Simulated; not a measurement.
# Tl3Se3As, PBE: a self-consistent calculation at fixed positions

Program: an electronic-structure code (development build), plane waves with its own PAW datasets. The cell is strained, with displaced atoms. It was generated, and needn't be a real material.

## Input

Lengths are in Å, energies in eV and positions fractional. Keys for the starting density, mixing and convergence are left out.

```yaml
crystal:
  lattice:
    - [4.956474, 2.820206, 2.311425]
    - [-5.043854, 2.846984, 2.461521]
    - [-0.0205, -5.683215, 2.40577]
  atoms:
    - { symbol: Tl, position: [0.208997, 0.195879, 0.584544] }
    - { symbol: Tl, position: [0.582726, 0.195803, 0.193256] }
    - { symbol: Tl, position: [0.220092, 0.593597, 0.219819] }
    - { symbol: Se, position: [0.650352, 0.654721, 0.033916] }
    - { symbol: Se, position: [0.031996, 0.653733, 0.651062] }
    - { symbol: Se, position: [0.654167, 0.037775, 0.64527] }
    - { symbol: As, position: [0.750022, 0.749276, 0.74688] }
kpoints:
  mp_grid: { grid: [4, 3, 3], shift: [0.5, 0.5, 0.0] }
magnetization:
  spin_polarized: false
scf:
  occupations: { method: methfessel_paxton, width: 0.012 }
  lower_state_search: "off"
hamiltonian:
  pseudopotentials: { kind: paw }
  xc: pbe
basis:
  ecutwfc: 420
```

## Result

- Free energy: -55595.8751 eV per cell, -7942.2679 eV per atom (its zero depends on the PAW datasets)
- Energy extrapolated to zero smearing: -55595.8752 eV per cell
- Valence electrons: 102
- k-points at the start of the run: 18
- Spin: not polarised

Electrons near each atom are the smooth valence density's integral over a sphere (radii in Å: Tl 1.40, Se 1.40, As 1.40). The spheres may overlap, only waves up to 11 Å⁻¹ are summed, and the values aren't ionic charges.

| Atom | Electrons |
|---|---|
| Tl 1 | 11.16 |
| Tl 2 | 11.16 |
| Tl 3 | 11.18 |
| Se 4 | 15.09 |
| Se 5 | 15.11 |
| Se 6 | 15.05 |
| As 7 | 14.56 |

Long-wave Fourier components of the smooth valence density, as the integral over the cell of the density times exp(-iG·r), in electrons:

| h k l | d, Å | Re | Im |
|---|---|---|---|
| 0 1 0 | 5.586 | -4.08 | 19.0 |
| 0 0 1 | 5.500 | -6.70 | 17.8 |
| 1 0 0 | 5.435 | -6.85 | 18.0 |
| 1 -1 0 | 4.998 | 1.58 | -0.23 |
| 0 1 -1 | 4.949 | 0.97 | -0.40 |
| 1 0 -1 | 4.925 | 1.27 | -0.55 |
| 1 -1 -1 | 3.736 | 10.2 | -10.1 |
| 1 -1 1 | 3.664 | 13.5 | 10.1 |
| 1 1 -1 | 3.655 | 11.5 | 9.21 |
| 0 1 1 | 3.345 | -25.1 | 19.8 |
| 1 1 0 | 3.301 | -25.1 | 20.6 |
| 1 0 1 | 3.287 | -27.1 | 21.7 |
| 1 -2 0 | 3.011 | -5.28 | -4.71 |
| 0 2 -1 | 2.979 | -6.22 | 4.90 |

This state isn't known to be the ground state.
